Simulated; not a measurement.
# Tl2Se4Bi2, PBEsol: a self-consistent calculation at fixed positions

Program: an electronic-structure code (development build), plane waves with its own PAW datasets. The cell is a known structure type with other elements put in, at an estimated volume. It was generated, and needn't be a real material.

## Input

Lengths are in Å, energies in eV and positions fractional. Keys for the starting density, mixing and convergence are left out.

```yaml
crystal:
  lattice:
    - [0.0, 0.0, 6.666559]
    - [4.285043, -4.285043, 3.33328]
    - [4.285043, 4.285043, -3.33328]
  atoms:
    - { symbol: Tl, position: [0.25, 0.0, 0.0] }
    - { symbol: Tl, position: [0.75, 0.0, 0.0] }
    - { symbol: Se, position: [0.6667, 0.5, 0.8334] }
    - { symbol: Se, position: [0.1667, 0.1666, 0.5] }
    - { symbol: Se, position: [0.3333, 0.5, 0.1666] }
    - { symbol: Se, position: [0.8333, 0.8334, 0.5] }
    - { symbol: Bi, position: [0.75, 0.5, 0.5] }
    - { symbol: Bi, position: [0.25, 0.5, 0.5] }
kpoints:
  mp_grid: { grid: [4, 3, 3], shift: [0.0, 0.5, 0.5] }
magnetization:
  spin_polarized: false
scf:
  occupations: { method: fermi_dirac }
  lower_state_search: "off"
hamiltonian:
  pseudopotentials: { kind: paw }
  xc: pbesol
basis:
  ecutwfc: 420
```

## Result

- Free energy: -68772.2567 eV per cell, -8596.5321 eV per atom (its zero depends on the PAW datasets)
- Energy extrapolated to zero smearing: -68772.2282 eV per cell
- Valence electrons: 120
- k-points at the start of the run: 14
- Spin: not polarised

Electrons near each atom are the smooth valence density's integral over a sphere (radii in Å: Tl 1.40, Se 1.40, Bi 1.40). The spheres may overlap, only waves up to 11 Å⁻¹ are summed, and the values aren't ionic charges.

| Atom | Electrons |
|---|---|
| Tl 1 | 11.14 |
| Tl 2 | 11.14 |
| Se 3 | 15.02 |
| Se 4 | 15.02 |
| Se 5 | 15.02 |
| Se 6 | 15.02 |
| Bi 7 | 12.99 |
| Bi 8 | 12.99 |

Long-wave Fourier components of the smooth valence density, as its integral over the cell times exp(-iG·r), in electrons:

| h k l | d, Å | Re | Im |
|---|---|---|---|
| 0 0 1 | 6.060 | -17.5 | 0.00 |
| 0 1 0 | 6.060 | -17.5 | 0.00 |
| 0 1 1 | 4.285 | 13.3 | 0.00 |
| 0 1 -1 | 4.285 | 13.3 | 0.00 |
| 2 1 -1 | 3.333 | 13.8 | 0.00 |
| 1 0 1 | 3.323 | -34.8 | 0.00 |
| 1 0 -2 | 3.323 | 34.8 | 0.00 |
| 1 1 1 | 3.323 | 34.8 | 0.00 |
| 1 1 -2 | 3.323 | -34.8 | 0.00 |
| 1 2 0 | 3.323 | -34.8 | 0.00 |
| 1 2 -1 | 3.323 | 34.8 | 0.00 |
| 1 -1 0 | 3.323 | 34.8 | 0.00 |
| 1 -1 -1 | 3.323 | -34.8 | 0.00 |
| 0 0 2 | 3.030 | 40.7 | 0.00 |

This state isn't known to be the ground state.
